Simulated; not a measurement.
# SiTe2, PBE: a self-consistent calculation at fixed positions

Program: an electronic-structure code (development build), plane waves with its own PAW datasets. The cell is strained, with displaced atoms. It was generated, and needn't be a real material.

## Input

Lengths are in Å, energies in eV and positions fractional. Keys for the starting density, mixing and convergence are left out.

```yaml
crystal:
  lattice:
    - [4.369996, 0.014406, 0.01578]
    - [-2.172522, 3.762381, -0.020652]
    - [0.024739, -0.023103, 6.893129]
  atoms:
    - { symbol: Si, position: [0.019148, 0.004664, 0.988112] }
    - { symbol: Te, position: [0.334864, 0.657948, 0.261598] }
    - { symbol: Te, position: [0.705847, 0.368654, 0.749805] }
kpoints:
  mp_grid: { grid: [5, 5, 3], shift: [0.0, 0.0, 0.5] }
magnetization:
  spin_polarized: false
scf:
  occupations: { method: cold, width: 0.0202 }
  lower_state_search: "off"
hamiltonian:
  pseudopotentials: { kind: paw }
  xc: pbe
basis:
  ecutwfc: 420
```

## Result

- Free energy: -14594.2602 eV per cell, -4864.7534 eV per atom (its zero depends on the PAW datasets)
- Energy extrapolated to zero smearing: -14594.2602 eV per cell
- Valence electrons: 36
- k-points at the start of the run: 38
- Spin: not polarised

Electrons near each atom are the smooth valence density's integral over a sphere (radii in Å: Si 1.40, Te 1.40). The spheres may overlap, only waves up to 11 Å⁻¹ are summed, and the values aren't ionic charges.

| Atom | Electrons |
|---|---|
| Si 1 | 2.68 |
| Te 2 | 13.87 |
| Te 3 | 13.90 |

Long-wave Fourier components of the smooth valence density, as its integral over the cell times exp(-iG·r), in electrons:

| h k l | d, Å | Re | Im |
|---|---|---|---|
| 0 0 1 | 6.893 | 2.00 | 0.23 |
| 1 0 0 | 3.792 | -7.07 | 0.92 |
| 1 -1 0 | 3.770 | -9.07 | 0.32 |
| 0 1 0 | 3.769 | -12.0 | 1.08 |
| 0 0 2 | 3.446 | -19.4 | 1.68 |
| 1 0 1 | 3.326 | -16.9 | 2.93 |
| 1 -1 1 | 3.321 | 19.3 | -1.46 |
| 1 0 -1 | 3.318 | 20.0 | -1.98 |
| 0 1 -1 | 3.317 | -14.3 | 0.62 |
| 0 1 1 | 3.298 | 17.5 | -1.90 |
| 1 -1 -1 | 3.294 | -16.1 | -0.05 |
| 1 -1 2 | 2.556 | 7.11 | -0.72 |
| 1 0 2 | 2.554 | 7.66 | -1.45 |
| 0 1 -2 | 2.552 | 11.2 | -0.21 |

This state isn't known to be the ground state.
